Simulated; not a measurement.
# NaBa2ReO6, PBE: a self-consistent calculation at fixed positions

Program: an electronic-structure code (development build), plane waves with its own PAW datasets. The cell matches entry 1530581 of the Crystallography Open Database, at 1.008 times its volume per atom.

## Input

Lengths are in Å, energies in eV and positions fractional. Keys for the starting density, mixing and convergence are left out.

```yaml
crystal:
  lattice:
    - [0.0, 4.149998, 4.149998]
    - [4.149998, 0.0, 4.149998]
    - [4.149998, 4.149998, 0.0]
  atoms:
    - { symbol: Na, position: [0.5, 0.5, 0.5] }
    - { symbol: Ba, position: [0.25, 0.25, 0.25] }
    - { symbol: Ba, position: [0.75, 0.75, 0.75] }
    - { symbol: Re, position: [0.0, 0.0, 0.0] }
    - { symbol: O, position: [0.776, 0.224, 0.224] }
    - { symbol: O, position: [0.224, 0.776, 0.224] }
    - { symbol: O, position: [0.224, 0.776, 0.776] }
    - { symbol: O, position: [0.776, 0.224, 0.776] }
    - { symbol: O, position: [0.224, 0.224, 0.776] }
    - { symbol: O, position: [0.776, 0.776, 0.224] }
kpoints:
  mp_grid: { grid: [4, 4, 4], shift: [0.0, 0.0, 0.0] }
magnetization:
  spin_polarized: false
scf:
  occupations: { method: fermi_dirac }
  lower_state_search: "off"
hamiltonian:
  pseudopotentials: { kind: paw }
  xc: pbe
basis:
  ecutwfc: 420
```

## Result

- Free energy: -27666.4554 eV per cell, -2766.6455 eV per atom (its zero depends on the PAW datasets)
- Energy extrapolated to zero smearing: -27666.4554 eV per cell
- Valence electrons: 80
- k-points at the start of the run: 8
- Spin: not polarised

Electrons near each atom are the smooth valence density's integral over a sphere (radii in Å: Na 1.40, Ba 1.40, Re 1.40, O 0.95). The spheres may overlap, only waves up to 11 Å⁻¹ are summed, and the values aren't ionic charges.

| Atom | Electrons |
|---|---|
| Na 1 | 8.62 |
| Ba 2 | 7.35 |
| Ba 3 | 7.35 |
| Re 4 | 15.32 |
| O 5 | 5.75 |
| O 6 | 5.75 |
| O 7 | 5.75 |
| O 8 | 5.75 |
| O 9 | 5.75 |
| O 10 | 5.75 |

Long-wave Fourier components of the smooth valence density, as its integral over the cell times exp(-iG·r), in electrons:

| h k l | d, Å | Re | Im |
|---|---|---|---|
| 0 0 1 | 4.792 | 8.75 | 0.00 |
| 0 1 0 | 4.792 | 8.75 | 0.00 |
| 1 0 0 | 4.792 | 8.75 | 0.00 |
| 1 1 1 | 4.792 | 8.75 | 0.00 |
| 0 1 1 | 4.150 | 18.1 | 0.00 |
| 1 0 1 | 4.150 | 18.1 | 0.00 |
| 1 1 0 | 4.150 | 18.1 | 0.00 |
| 0 1 -1 | 2.934 | 13.0 | 0.00 |
| 1 0 -1 | 2.934 | 13.0 | 0.00 |
| 1 1 2 | 2.934 | 13.0 | 0.00 |
| 1 2 1 | 2.934 | 13.0 | 0.00 |
| 1 -1 0 | 2.934 | 13.0 | 0.00 |
| 2 1 1 | 2.934 | 13.0 | 0.00 |
| 0 1 2 | 2.502 | -0.89 | 0.00 |

This state isn't known to be the ground state.
